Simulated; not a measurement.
# Ir2Nb2, PBE: a self-consistent calculation at fixed positions

Program: an electronic-structure code (development build), plane waves with its own PAW datasets. The cell is strained, with displaced atoms. It was generated, and needn't be a real material.

## Input

Lengths are in Å, energies in eV and positions fractional. Keys for the starting density, mixing and convergence are left out.

```yaml
crystal:
  lattice:
    - [5.846393, -0.025584, 0.071479]
    - [-0.012792, 2.929131, -0.005163]
    - [0.048476, -0.007004, 3.878047]
  atoms:
    - { symbol: Ir, position: [0.993401, 0.999961, 0.987358] }
    - { symbol: Ir, position: [0.500553, 0.98992, 0.000682] }
    - { symbol: Nb, position: [0.239272, 0.503422, 0.50473] }
    - { symbol: Nb, position: [0.755131, 0.507586, 0.478905] }
kpoints:
  mp_grid: { grid: [3, 6, 5], shift: [0.5, 0.0, 0.5] }
magnetization:
  spin_polarized: false
scf:
  occupations: { method: fermi_dirac }
  lower_state_search: "off"
hamiltonian:
  pseudopotentials: { kind: paw }
  xc: pbe
basis:
  ecutwfc: 420
```

## Result

- Free energy: -32977.2114 eV per cell, -8244.3029 eV per atom (its zero depends on the PAW datasets)
- Energy extrapolated to zero smearing: -32977.1534 eV per cell
- Valence electrons: 60
- k-points at the start of the run: 46
- Spin: not polarised

Electrons near each atom are the smooth valence density's integral over a sphere (radii in Å: Ir 1.40, Nb 1.40). The spheres may overlap, only waves up to 11 Å⁻¹ are summed, and the values aren't ionic charges.

| Atom | Electrons |
|---|---|
| Ir 1 | 16.09 |
| Ir 2 | 16.00 |
| Nb 3 | 11.41 |
| Nb 4 | 11.44 |

Long-wave Fourier components of the smooth valence density, as its integral over the cell times exp(-iG·r), in electrons:

| h k l | d, Å | Re | Im |
|---|---|---|---|
| 1 0 0 | 5.845 | 1.05 | 0.68 |
| 0 0 1 | 3.877 | 7.24 | 0.03 |
| 1 0 1 | 3.268 | 0.37 | 1.42 |
| 1 0 -1 | 3.195 | -1.92 | -0.36 |
| 0 1 0 | 2.929 | 6.28 | 1.09 |
| 2 0 0 | 2.922 | 6.33 | 0.28 |
| 1 -1 0 | 2.628 | -0.41 | 0.91 |
| 1 1 0 | 2.610 | -0.71 | -0.15 |
| 2 0 1 | 2.362 | 24.5 | 1.96 |
| 0 1 -1 | 2.341 | 24.2 | -0.92 |
| 0 1 1 | 2.333 | 24.1 | 1.17 |
| 2 0 -1 | 2.307 | 23.6 | -0.15 |
| 1 -1 1 | 2.190 | -0.40 | 1.23 |
| 1 1 1 | 2.173 | -0.18 | 0.43 |

This state isn't known to be the ground state.
